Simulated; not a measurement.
# O6RuBa2Ho, a composed functional: a self-consistent calculation at fixed positions

Program: an electronic-structure code (development build), plane waves with its own PAW datasets. The cell is a slab in vacuum. It was generated, and needn't be a real material.

## Input

Lengths are in Å, energies in eV and positions fractional. Keys for the starting density, mixing and convergence are left out.

```yaml
crystal:
  lattice:
    - [5.895434, 0.0, 0.0]
    - [-2.932588, -5.113762, 0.0]
    - [0.0, 0.0, 14.421065]
  atoms:
    - { symbol: O, position: [0.03387, 0.949018, 0.203915] }
    - { symbol: O, position: [0.053052, 0.446075, 0.195352] }
    - { symbol: O, position: [0.715731, 0.275463, 0.04227] }
    - { symbol: O, position: [0.717135, 0.813845, 0.045385] }
    - { symbol: O, position: [0.22025, 0.290103, 0.044719] }
    - { symbol: O, position: [0.543064, 0.961517, 0.201908] }
    - { symbol: Ru, position: [0.903261, 0.115999, 0.122486] }
    - { symbol: Ba, position: [0.52766, 0.444484, 0.21181] }
    - { symbol: Ba, position: [0.21149, 0.79114, 0.033221] }
    - { symbol: Ho, position: [0.197558, 0.785217, 0.29504] }
kpoints:
  mp_grid: { grid: [4, 4, 1], shift: [0.5, 0.5, 0.0] }
magnetization:
  spin_polarized: false
scf:
  occupations: { method: fermi_dirac, width: 0.0169 }
  lower_state_search: "off"
hamiltonian:
  pseudopotentials: { kind: paw }
  xc:
    exchange: { pbe: { weight: 1.0, kappa: 1.113, mu: 0.1414 } }
    correlation: { pbe: { weight: 1.0, beta: 0.0762 } }
basis:
  ecutwfc: 420
```

## Result

- Free energy: -32140.4202 eV per cell, -3214.0420 eV per atom (its zero depends on the PAW datasets)
- Energy extrapolated to zero smearing: -32140.3895 eV per cell
- Valence electrons: 93
- k-points at the start of the run: 8
- Spin: not polarised

Electrons near each atom are the smooth valence density's integral over a sphere (radii in Å: O 0.95, Ru 1.40, Ba 1.40, Ho 1.40). The spheres may overlap, only waves up to 11 Å⁻¹ are summed, and the values aren't ionic charges.

| Atom | Electrons |
|---|---|
| O 1 | 5.66 |
| O 2 | 5.61 |
| O 3 | 5.44 |
| O 4 | 5.51 |
| O 5 | 5.49 |
| O 6 | 5.56 |
| Ru 7 | 15.57 |
| Ba 8 | 7.34 |
| Ba 9 | 7.31 |
| Ho 10 | 19.18 |

Long-wave Fourier components of the smooth valence density, as its integral over the cell times exp(-iG·r), in electrons:

| h k l | d, Å | Re | Im |
|---|---|---|---|
| 0 0 1 | 14.421 | 39.9 | -63.5 |
| 0 0 2 | 7.210 | -14.8 | -30.6 |
| 1 0 0 | 5.114 | 15.4 | -10.2 |
| 0 1 0 | 5.114 | 14.4 | 7.79 |
| 1 -1 0 | 5.101 | -11.9 | 4.02 |
| 1 0 1 | 4.820 | -4.52 | -2.78 |
| 1 0 -1 | 4.820 | 17.1 | 20.3 |
| 0 1 1 | 4.820 | 16.2 | -20.7 |
| 0 1 -1 | 4.820 | -2.17 | -0.53 |
| 1 -1 1 | 4.809 | 5.20 | 22.8 |
| 1 -1 -1 | 4.809 | 4.32 | 1.21 |
| 0 0 3 | 4.807 | 3.27 | 0.96 |
| 1 0 2 | 4.171 | 11.5 | 5.83 |
| 1 0 -2 | 4.171 | -18.1 | 20.4 |

This state isn't known to be the ground state.
